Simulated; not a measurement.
# Ba2Cu2S4, CAM-B3LYP: a self-consistent calculation at fixed positions

Program: an electronic-structure code (development build), plane waves with its own PAW datasets. The cell is a known structure type with other elements put in, at an estimated volume. It was generated, and needn't be a real material.

## Input

Lengths are in Å, energies in eV and positions fractional. Keys for the starting density, mixing and convergence are left out.

```yaml
crystal:
  lattice:
    - [4.55456697, 0.0, 0.0]
    - [0.0, 8.90097568, 0.0]
    - [-0.03416159, 0.0, 4.55144942]
  atoms:
    - { symbol: Ba, position: [0.75, 0.1976, 0.75] }
    - { symbol: Ba, position: [0.25, 0.8024, 0.25] }
    - { symbol: Cu, position: [0.75, 0.5938, 0.75] }
    - { symbol: Cu, position: [0.25, 0.4062, 0.25] }
    - { symbol: S, position: [0.75, 0.849, 0.75] }
    - { symbol: S, position: [0.25, 0.151, 0.25] }
    - { symbol: S, position: [0.75, 0.5, 0.25] }
    - { symbol: S, position: [0.25, 0.5, 0.75] }
kpoints:
  mp_grid: { grid: [3, 1, 3], shift: [0, 0, 0] }
magnetization:
  spin_polarized: false
scf:
  occupations: { method: fermi_dirac }
hamiltonian:
  pseudopotentials: { kind: paw }
  xc: cam_b3lyp
total_charge: 2
basis:
  ecutwfc: 420
```

## Result

The hybrid ran on the mesh above. Its free energy and density were then corrected to a 4×2×4 mesh, by adding the change that a BLYP run showed between the two meshes.

- Free energy: -28866.0167 eV per cell, -3608.2521 eV per atom (its zero depends on the PAW datasets)
- Valence electrons: 80
- k-points at the start of the run: 5
- Spin: not polarised

Electrons near each atom are the smooth valence density's integral over a sphere (radii in Å: Ba 1.40, Cu 1.40, S 1.32). The spheres may overlap, only waves up to 11 Å⁻¹ are summed, and the values aren't ionic charges.

| Atom | Electrons |
|---|---|
| Ba 1 | 7.26 |
| Ba 2 | 7.26 |
| Cu 3 | 18.56 |
| Cu 4 | 18.56 |
| S 5 | 5.17 |
| S 6 | 5.17 |
| S 7 | 5.14 |
| S 8 | 5.14 |

Long-wave Fourier components of the smooth valence density, as its integral over the cell times exp(-iG·r), in electrons:

| h k l | d, Å | Re | Im |
|---|---|---|---|
| 0 1 0 | 8.901 | -29.2 | 0.00 |
| 0 2 0 | 4.450 | 8.86 | 0.00 |
| 1 1 0 | 4.054 | -14.4 | 0.00 |
| 1 -1 0 | 4.054 | 14.4 | 0.00 |
| 0 1 1 | 4.052 | -14.4 | 0.00 |
| 0 1 -1 | 4.052 | 14.4 | 0.00 |
| 1 0 -1 | 3.232 | 37.7 | 0.00 |
| 1 0 1 | 3.207 | -37.7 | 0.00 |
| 1 2 0 | 3.183 | 26.7 | 0.00 |
| 1 -2 0 | 3.183 | -26.7 | 0.00 |
| 0 2 1 | 3.182 | 26.6 | 0.00 |
| 0 2 -1 | 3.182 | -26.6 | 0.00 |
| 1 1 -1 | 3.038 | -13.7 | 0.00 |
| 1 -1 -1 | 3.038 | -13.7 | 0.00 |

This state isn't known to be the ground state.
